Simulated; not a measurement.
# Au8Cl6, a composed functional: a self-consistent calculation at fixed positions

Program: an electronic-structure code (development build), plane waves with its own PAW datasets. The cell is a known structure type with other elements put in, at an estimated volume. It was generated, and needn't be a real material.

## Input

Lengths are in Å, energies in eV and positions fractional. Keys for the starting density, mixing and convergence are left out.

```yaml
crystal:
  lattice:
    - [6.707115, 3.872358, 1.995114]
    - [-6.707115, 3.872358, 1.995114]
    - [0.0, -7.744705, 1.995114]
  atoms:
    - { symbol: Au, position: [0.43849, 0.76584, 0.92842] }
    - { symbol: Au, position: [0.92842, 0.43849, 0.76584] }
    - { symbol: Au, position: [0.76584, 0.92842, 0.43849] }
    - { symbol: Au, position: [0.56151, 0.23416, 0.07158] }
    - { symbol: Au, position: [0.07158, 0.56151, 0.23416] }
    - { symbol: Au, position: [0.23416, 0.07158, 0.56151] }
    - { symbol: Au, position: [0.0, 0.0, 0.0] }
    - { symbol: Au, position: [0.5, 0.5, 0.5] }
    - { symbol: Cl, position: [0.26988, 0.39689, 0.01303] }
    - { symbol: Cl, position: [0.01303, 0.26988, 0.39689] }
    - { symbol: Cl, position: [0.39689, 0.01303, 0.26988] }
    - { symbol: Cl, position: [0.73012, 0.60311, 0.98697] }
    - { symbol: Cl, position: [0.98697, 0.73012, 0.60311] }
    - { symbol: Cl, position: [0.60311, 0.98697, 0.73012] }
kpoints:
  mp_grid: { grid: [4, 4, 4], shift: [0.5, 0.5, 0.5] }
magnetization:
  spin_polarized: false
scf:
  occupations: { method: fermi_dirac }
  lower_state_search: "off"
hamiltonian:
  pseudopotentials: { kind: paw }
  xc: { exchange: r2scan, correlation: pbe }
basis:
  ecutwfc: 500
```

## Result

- Free energy: -111790.9458 eV per cell, -7985.0676 eV per atom (its zero depends on the PAW datasets)
- Energy extrapolated to zero smearing: -111790.8983 eV per cell
- Valence electrons: 194
- k-points at the start of the run: 12
- Spin: not polarised

Electrons near each atom are the smooth valence density's integral over a sphere (radii in Å: Au 1.40, Cl 1.28). The spheres may overlap, only waves up to 11 Å⁻¹ are summed, and the values aren't ionic charges.

| Atom | Electrons |
|---|---|
| Au 1 | 17.54 |
| Au 2 | 17.54 |
| Au 3 | 17.54 |
| Au 4 | 17.54 |
| Au 5 | 17.54 |
| Au 6 | 17.54 |
| Au 7 | 17.55 |
| Au 8 | 17.56 |
| Cl 9 | 6.12 |
| Cl 10 | 6.12 |
| Cl 11 | 6.12 |
| Cl 12 | 6.12 |
| Cl 13 | 6.12 |
| Cl 14 | 6.12 |

Long-wave Fourier components of the smooth valence density, as its integral over the cell times exp(-iG·r), in electrons:

| h k l | d, Å | Re | Im |
|---|---|---|---|
| 1 0 -1 | 6.707 | 0.82 | 0.00 |
| 0 1 -1 | 6.707 | 0.82 | 0.00 |
| 1 -1 0 | 6.707 | 0.82 | 0.00 |
| 1 0 0 | 5.321 | 3.22 | 0.00 |
| 0 0 1 | 5.321 | 3.22 | 0.00 |
| 0 1 0 | 5.321 | 3.22 | 0.00 |
| 1 1 -1 | 4.168 | -21.3 | 0.00 |
| 1 -1 1 | 4.168 | -21.3 | 0.00 |
| 1 -1 -1 | 4.168 | -21.3 | 0.00 |
| 1 1 -2 | 3.872 | 29.1 | 0.00 |
| 2 -1 -1 | 3.872 | 29.1 | 0.00 |
| 1 -2 1 | 3.872 | 29.1 | 0.00 |
| 0 1 -2 | 3.540 | 47.0 | 0.00 |
| 0 2 -1 | 3.540 | -16.7 | 0.00 |

This state isn't known to be the ground state.
